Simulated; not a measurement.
# CaPdBi, PBEsol: a self-consistent calculation at fixed positions

Program: an electronic-structure code (development build), plane waves with its own PAW datasets. The cell is a known structure type with other elements put in, at an estimated volume. It was generated, and needn't be a real material.

## Input

Lengths are in Å, energies in eV and positions fractional. Keys for the starting density, mixing and convergence are left out.

```yaml
crystal:
  lattice:
    - [0.0, 3.387025, 3.387025]
    - [3.387025, 0.0, 3.387025]
    - [3.387025, 3.387025, 0.0]
  atoms:
    - { symbol: Ca, position: [0.0, 0.0, 0.0] }
    - { symbol: Pd, position: [0.25, 0.25, 0.25] }
    - { symbol: Bi, position: [0.5, 0.5, 0.5] }
kpoints:
  mp_grid: { grid: [5, 5, 5], shift: [0.0, 0.0, 0.0] }
magnetization:
  spin_polarized: false
scf:
  occupations: { method: fermi_dirac, width: 0.06 }
  lower_state_search: "off"
hamiltonian:
  pseudopotentials: { kind: paw }
  xc: pbesol
basis:
  ecutwfc: 420
```

## Result

- Free energy: -20944.5676 eV per cell, -6981.5225 eV per atom (its zero depends on the PAW datasets)
- Energy extrapolated to zero smearing: -20944.5594 eV per cell
- Valence electrons: 43
- k-points at the start of the run: 10
- Spin: not polarised

Electrons near each atom are the smooth valence density's integral over a sphere (radii in Å: Ca 1.40, Pd 1.40, Bi 1.40). The spheres may overlap, only waves up to 11 Å⁻¹ are summed, and the values aren't ionic charges.

| Atom | Electrons |
|---|---|
| Ca 1 | 8.51 |
| Pd 2 | 17.29 |
| Bi 3 | 12.90 |

Long-wave Fourier components of the smooth valence density, as the integral over the cell of the density times exp(-iG·r), in electrons:

| h k l | d, Å | Re | Im |
|---|---|---|---|
| 0 1 0 | 3.911 | -3.25 | -13.8 |
| 1 0 0 | 3.911 | -3.25 | -13.8 |
| 0 0 1 | 3.911 | -3.25 | -13.8 |
| 1 1 1 | 3.911 | -3.25 | 13.8 |
| 0 1 1 | 3.387 | 2.31 | 0.00 |
| 1 0 1 | 3.387 | 2.31 | 0.00 |
| 1 1 0 | 3.387 | 2.31 | 0.00 |
| 1 -1 0 | 2.395 | 19.8 | 0.00 |
| 0 1 -1 | 2.395 | 19.8 | 0.00 |
| 1 0 -1 | 2.395 | 19.8 | 0.00 |
| 1 2 1 | 2.395 | 19.8 | 0.00 |
| 2 1 1 | 2.395 | 19.8 | 0.00 |
| 1 1 2 | 2.395 | 19.8 | 0.00 |
| 0 2 1 | 2.042 | -0.81 | 7.56 |

This state isn't known to be the ground state.
